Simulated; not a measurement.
# Au2, PBE: a self-consistent calculation at fixed positions

Program: an electronic-structure code (development build), plane waves with its own PAW datasets. The cell is a known structure type with other elements put in, then strained and with its atoms displaced. It was generated, and needn't be a real material.

## Input

Lengths are in Å, energies in eV and positions fractional. Keys for the starting density, mixing and convergence are left out.

```yaml
crystal:
  lattice:
    - [1.62887, 2.830267, -0.030043]
    - [-1.635251, 2.833951, 0.022841]
    - [-0.083161, -0.006539, 5.131069]
  atoms:
    - { symbol: Au, position: [0.296639, 0.367741, 0.254519] }
    - { symbol: Au, position: [0.65975, 0.634578, 0.795388] }
kpoints:
  mp_grid: { grid: [6, 6, 4], shift: [0.0, 0.5, 0.0] }
magnetization:
  spin_polarized: false
scf:
  occupations: { method: fermi_dirac, width: 0.0415 }
  lower_state_search: "off"
hamiltonian:
  pseudopotentials: { kind: paw }
  xc: pbe
basis:
  ecutwfc: 420
```

## Result

- Free energy: -26297.8139 eV per cell, -13148.9069 eV per atom (its zero depends on the PAW datasets)
- Energy extrapolated to zero smearing: -26297.8107 eV per cell
- Valence electrons: 38
- k-points at the start of the run: 72
- Spin: not polarised

Electrons near each atom are the smooth valence density's integral over a sphere (radii in Å: Au 1.40). The spheres may overlap, only waves up to 11 Å⁻¹ are summed, and the values aren't ionic charges.

| Atom | Electrons |
|---|---|
| Au 1 | 17.55 |
| Au 2 | 17.55 |

Long-wave Fourier components of the smooth valence density, as its integral over the cell times exp(-iG·r), in electrons:

| h k l | d, Å | Re | Im |
|---|---|---|---|
| 0 0 1 | 5.129 | 4.03 | -0.64 |
| 1 1 0 | 2.832 | -8.71 | -1.14 |
| 0 1 0 | 2.830 | -14.8 | 0.11 |
| 1 0 0 | 2.825 | -9.12 | -1.26 |
| 0 0 2 | 2.564 | -18.4 | 5.96 |
| 0 1 1 | 2.506 | -15.8 | 2.62 |
| 1 0 -1 | 2.505 | 15.8 | 4.78 |
| 1 1 -1 | 2.482 | -17.8 | -5.23 |
| 1 1 1 | 2.477 | 16.5 | -0.45 |
| 0 1 -1 | 2.450 | 12.2 | 1.84 |
| 1 0 1 | 2.444 | -18.0 | 0.36 |
| 1 0 -2 | 1.927 | 7.62 | 3.69 |
| 0 1 2 | 1.926 | 5.78 | -1.92 |
| 1 1 -2 | 1.903 | 1.78 | 0.85 |

This state isn't known to be the ground state.
